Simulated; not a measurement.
# Au2Si2O7Rh3BCe, PBE: a self-consistent calculation at fixed positions

Program: an electronic-structure code (development build), plane waves with its own PAW datasets. The cell is a stack of two films. It was generated, and needn't be a real material.

## Input

Lengths are in Å, energies in eV and positions fractional. Keys for the starting density, mixing and convergence are left out.

```yaml
crystal:
  lattice:
    - [4.845599, 0.013655, 0.024958]
    - [0.294908, 4.324914, 0.005446]
    - [0.051925, 0.009177, 9.999017]
  atoms:
    - { symbol: Au, position: [0.428478, 0.571396, 0.112864] }
    - { symbol: Au, position: [0.659874, 0.708224, 0.488693] }
    - { symbol: Si, position: [0.207816, 0.270369, 0.429738] }
    - { symbol: Si, position: [0.91219, 0.018719, 0.181857] }
    - { symbol: O, position: [0.337503, 0.004301, 0.536588] }
    - { symbol: O, position: [0.782665, 0.257857, 0.063682] }
    - { symbol: O, position: [0.066963, 0.154551, 0.294711] }
    - { symbol: O, position: [0.034377, 0.493487, 0.525773] }
    - { symbol: O, position: [0.702895, 0.84787, 0.252124] }
    - { symbol: O, position: [0.075266, 0.766673, 0.061305] }
    - { symbol: O, position: [0.426417, 0.450729, 0.33494] }
    - { symbol: Rh, position: [0.059506, 0.580406, 0.87744] }
    - { symbol: Rh, position: [0.573661, 0.049114, 0.872531] }
    - { symbol: Rh, position: [0.553402, 0.588512, 0.703398] }
    - { symbol: B, position: [0.54238, 0.533933, 0.881563] }
    - { symbol: Ce, position: [0.069197, 0.050604, 0.712564] }
kpoints:
  mp_grid: { grid: [4, 4, 2], shift: [0.0, 0.0, 0.0] }
magnetization:
  spin_polarized: false
scf:
  occupations: { method: fermi_dirac }
  lower_state_search: "off"
hamiltonian:
  pseudopotentials: { kind: paw }
  xc: pbe
basis:
  ecutwfc: 420
```

## Result

- Free energy: -57477.7507 eV per cell, -3592.3594 eV per atom (its zero depends on the PAW datasets)
- Energy extrapolated to zero smearing: -57477.6225 eV per cell
- Valence electrons: 154
- k-points at the start of the run: 20
- Spin: not polarised

Electrons near each atom are the smooth valence density's integral over a sphere (radii in Å: Au 1.40, Si 1.40, O 0.95, Rh 1.40, B 1.15, Ce 1.40). The spheres may overlap, only waves up to 11 Å⁻¹ are summed, and the values aren't ionic charges.

| Atom | Electrons |
|---|---|
| Au 1 | 17.94 |
| Au 2 | 18.19 |
| Si 3 | 7.39 |
| Si 4 | 8.00 |
| O 5 | 5.87 |
| O 6 | 5.73 |
| O 7 | 6.07 |
| O 8 | 5.87 |
| O 9 | 5.90 |
| O 10 | 5.80 |
| O 11 | 5.75 |
| Rh 12 | 16.32 |
| Rh 13 | 16.32 |
| Rh 14 | 16.81 |
| B 15 | 3.31 |
| Ce 16 | 9.55 |

Long-wave Fourier components of the smooth valence density, as its integral over the cell times exp(-iG·r), in electrons:

| h k l | d, Å | Re | Im |
|---|---|---|---|
| 0 0 1 | 9.999 | 6.45 | 14.4 |
| 0 0 2 | 4.999 | 3.47 | 1.99 |
| 1 0 0 | 4.833 | -20.6 | 6.05 |
| 1 0 1 | 4.369 | 1.01 | -5.45 |
| 1 0 -1 | 4.334 | 5.65 | -4.46 |
| 0 1 0 | 4.324 | -19.5 | 24.1 |
| 0 1 1 | 3.971 | -5.78 | -3.57 |
| 0 1 -1 | 3.966 | 1.32 | -5.83 |
| 1 0 2 | 3.493 | -1.45 | 9.51 |
| 1 0 -2 | 3.457 | 5.11 | -4.82 |
| 1 1 0 | 3.342 | 0.38 | -5.50 |
| 0 0 3 | 3.333 | -21.3 | -4.10 |
| 0 1 2 | 3.273 | 1.88 | 17.6 |
| 0 1 -2 | 3.268 | -13.5 | -0.30 |

This state isn't known to be the ground state.
